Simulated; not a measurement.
# Ni2Si2, r2SCAN: a self-consistent calculation at fixed positions

Program: an electronic-structure code (development build), plane waves with its own PAW datasets. The cell is a known structure type with other elements put in, at an estimated volume. It was generated, and needn't be a real material.

## Input

Lengths are in Å, energies in eV and positions fractional. Keys for the starting density, mixing and convergence are left out.

```yaml
crystal:
  lattice:
    - [3.483989, 0.0, 0.0]
    - [-1.741994, 3.017226, 0.0]
    - [0.0, 0.0, 4.545254]
  atoms:
    - { symbol: Ni, position: [0.0, 0.0, 0.0] }
    - { symbol: Ni, position: [0.0, 0.0, 0.5] }
    - { symbol: Si, position: [0.3333, 0.6667, 0.25] }
    - { symbol: Si, position: [0.6666, 0.3333, 0.75] }
kpoints:
  mp_grid: { grid: [6, 6, 4], shift: [0.0, 0.0, 0.0] }
magnetization:
  spin_polarized: false
scf:
  occupations: { method: fermi_dirac, width: 0.0198 }
  lower_state_search: "off"
hamiltonian:
  pseudopotentials: { kind: paw }
  xc: r2scan
basis:
  ecutwfc: 500
```

## Result

- Free energy: -12970.0648 eV per cell, -3242.5162 eV per atom (its zero depends on the PAW datasets)
- Energy extrapolated to zero smearing: -12970.0641 eV per cell
- Valence electrons: 44
- k-points at the start of the run: 39
- Spin: not polarised

Electrons near each atom are the smooth valence density's integral over a sphere (radii in Å: Ni 1.38, Si 1.40). The spheres may overlap, only waves up to 11 Å⁻¹ are summed, and the values aren't ionic charges.

| Atom | Electrons |
|---|---|
| Ni 1 | 18.52 |
| Ni 2 | 18.52 |
| Si 3 | 3.71 |
| Si 4 | 3.71 |

Long-wave Fourier components of the smooth valence density, as its integral over the cell times exp(-iG·r), in electrons:

| h k l | d, Å | Re | Im |
|---|---|---|---|
| 0 1 0 | 3.017 | 26.3 | 0.00 |
| 1 0 0 | 3.017 | 26.3 | 0.00 |
| 1 -1 0 | 3.017 | 26.3 | 0.00 |
| 0 1 1 | 2.514 | 0.89 | 0.00 |
| 0 1 -1 | 2.514 | -0.89 | 0.00 |
| 1 -1 1 | 2.514 | 0.89 | 0.00 |
| 1 -1 -1 | 2.514 | -0.89 | 0.00 |
| 1 0 1 | 2.514 | -0.89 | 0.00 |
| 1 0 -1 | 2.514 | 0.89 | 0.00 |
| 0 0 2 | 2.273 | 22.5 | 0.00 |
| 0 1 2 | 1.815 | 19.0 | 0.00 |
| 0 1 -2 | 1.815 | 19.0 | 0.00 |
| 1 0 2 | 1.815 | 19.0 | 0.00 |
| 1 0 -2 | 1.815 | 19.0 | 0.00 |

This state isn't known to be the ground state.
